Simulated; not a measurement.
# N2, a composed functional: a self-consistent calculation at fixed positions

Program: an electronic-structure code (development build), plane waves with its own PAW datasets. The system is an isolated atom, molecule or cluster in a periodic box.

## Input

Lengths are in Å, energies in eV and positions fractional. Keys for the starting density, mixing and convergence are left out.

```yaml
crystal:
  lattice:
    - [10.153057, 0.0, 0.0]
    - [0.0, 11.825497, 0.0]
    - [0.0, 0.0, 10.046057]
  atoms:
    - { symbol: "N", position: [0.786129, 0.287249, 0.159757] }
    - { symbol: "N", position: [0.93319, 0.318168, 0.220608] }
kpoints:
  mp_grid: { grid: [1, 1, 1], shift: [0.0, 0.0, 0.0] }
magnetization:
  spin_polarized: false
scf:
  occupations: { method: fermi_dirac }
  lower_state_search: "off"
hamiltonian:
  pseudopotentials: { kind: paw }
  xc: { exchange: { slater: 0.31, rpw86: 0.69 }, correlation: lda }
basis:
  ecutwfc: 420
```

## Result

- Free energy: -770.3372 eV per cell, -385.1686 eV per atom (its zero depends on the PAW datasets)
- Energy extrapolated to zero smearing: -770.3372 eV per cell
- Valence electrons: 10
- k-points at the start of the run: 1
- Spin: not polarised

Electrons near each atom are the smooth valence density's integral over a sphere (radii in Å: N 1.02). The spheres may overlap, only waves up to 11 Å⁻¹ are summed, and the values aren't ionic charges.

| Atom | Electrons |
|---|---|
| N 1 | 4.20 |
| N 2 | 4.20 |

Long-wave Fourier components of the smooth valence density, as its integral over the cell times exp(-iG·r), in electrons:

| h k l | d, Å | Re | Im |
|---|---|---|---|
| 0 1 0 | 11.825 | -3.13 | -9.11 |
| 1 0 0 | 10.153 | 5.44 | 6.61 |
| 0 0 1 | 10.046 | 3.44 | -8.73 |
| 1 1 0 | 7.703 | 4.11 | -6.69 |
| 1 -1 0 | 7.703 | -8.10 | 3.03 |
| 0 1 1 | 7.656 | -8.86 | -0.40 |
| 0 1 -1 | 7.656 | 7.00 | -5.98 |
| 1 0 1 | 7.141 | 6.91 | -2.24 |
| 1 0 -1 | 7.141 | -4.27 | 7.71 |
| 1 1 1 | 6.113 | -3.89 | -5.18 |
| 1 1 -1 | 6.113 | 8.14 | 1.44 |
| 1 -1 1 | 6.113 | -0.14 | 7.52 |
| 1 -1 -1 | 6.113 | -5.84 | -6.48 |
| 0 2 0 | 5.913 | -6.80 | 5.30 |

This state isn't known to be the ground state.
